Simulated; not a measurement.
# O8P2Nb2, r2SCAN: a self-consistent calculation at fixed positions

Program: an electronic-structure code (development build), plane waves with its own PAW datasets. The cell is a known structure type with other elements put in, at an estimated volume. It was generated, and needn't be a real material.

## Input

Lengths are in Å, energies in eV and positions fractional. Keys for the starting density, mixing and convergence are left out.

```yaml
crystal:
  lattice:
    - [2.649687, 3.956152, 0.0]
    - [2.649687, -3.956152, 0.0]
    - [0.0, 0.0, -6.348346]
  atoms:
    - { symbol: O, position: [0.7038, 0.7778, 0.75] }
    - { symbol: O, position: [0.2962, 0.2222, 0.25] }
    - { symbol: O, position: [0.7778, 0.7038, 0.25] }
    - { symbol: O, position: [0.2222, 0.2962, 0.75] }
    - { symbol: P, position: [0.3501, 0.6499, 0.75] }
    - { symbol: P, position: [0.6499, 0.3501, 0.25] }
    - { symbol: Nb, position: [0.0, 0.0, 0.0] }
    - { symbol: Nb, position: [0.0, 0.0, 0.5] }
    - { symbol: O, position: [0.243, 0.757, 0.9491] }
    - { symbol: O, position: [0.757, 0.243, 0.4491] }
    - { symbol: O, position: [0.757, 0.243, 0.0509] }
    - { symbol: O, position: [0.243, 0.757, 0.5509] }
kpoints:
  mp_grid: { grid: [4, 4, 3], shift: [0.5, 0.5, 0.0] }
magnetization:
  spin_polarized: false
scf:
  occupations: { method: fermi_dirac }
  lower_state_search: "off"
hamiltonian:
  pseudopotentials: { kind: paw }
  xc: r2scan
basis:
  ecutwfc: 500
```

## Result

- Free energy: -15200.0925 eV per cell, -1266.6744 eV per atom (its zero depends on the PAW datasets)
- Energy extrapolated to zero smearing: -15199.9505 eV per cell
- Valence electrons: 84
- k-points at the start of the run: 12
- Spin: not polarised

Electrons near each atom are the smooth valence density's integral over a sphere (radii in Å: O 0.95, P 1.39, Nb 1.40). The spheres may overlap, only waves up to 11 Å⁻¹ are summed, and the values aren't ionic charges.

| Atom | Electrons |
|---|---|
| O 1 | 6.00 |
| O 2 | 6.00 |
| O 3 | 6.00 |
| O 4 | 6.00 |
| P 5 | 9.73 |
| P 6 | 9.73 |
| Nb 7 | 11.88 |
| Nb 8 | 11.88 |
| O 9 | 6.02 |
| O 10 | 6.02 |
| O 11 | 6.02 |
| O 12 | 6.02 |

Long-wave Fourier components of the smooth valence density, as its integral over the cell times exp(-iG·r), in electrons:

| h k l | d, Å | Re | Im |
|---|---|---|---|
| 0 1 0 | 4.403 | 14.9 | 0.00 |
| 1 0 0 | 4.403 | 14.9 | 0.00 |
| 1 -1 0 | 3.956 | 13.4 | 0.00 |
| 0 1 1 | 3.618 | -9.90 | 0.00 |
| 0 1 -1 | 3.618 | 9.90 | 0.00 |
| 1 0 1 | 3.618 | 9.90 | 0.00 |
| 1 0 -1 | 3.618 | -9.90 | 0.00 |
| 1 -1 1 | 3.358 | -11.5 | 0.00 |
| 1 -1 -1 | 3.358 | 11.5 | 0.00 |
| 0 0 2 | 3.174 | 7.22 | 0.00 |
| 1 1 0 | 2.650 | 14.0 | 0.00 |
| 0 1 2 | 2.575 | 14.0 | 0.00 |
| 0 1 -2 | 2.575 | 14.0 | 0.00 |
| 1 0 2 | 2.575 | 14.0 | 0.00 |

This state isn't known to be the ground state.
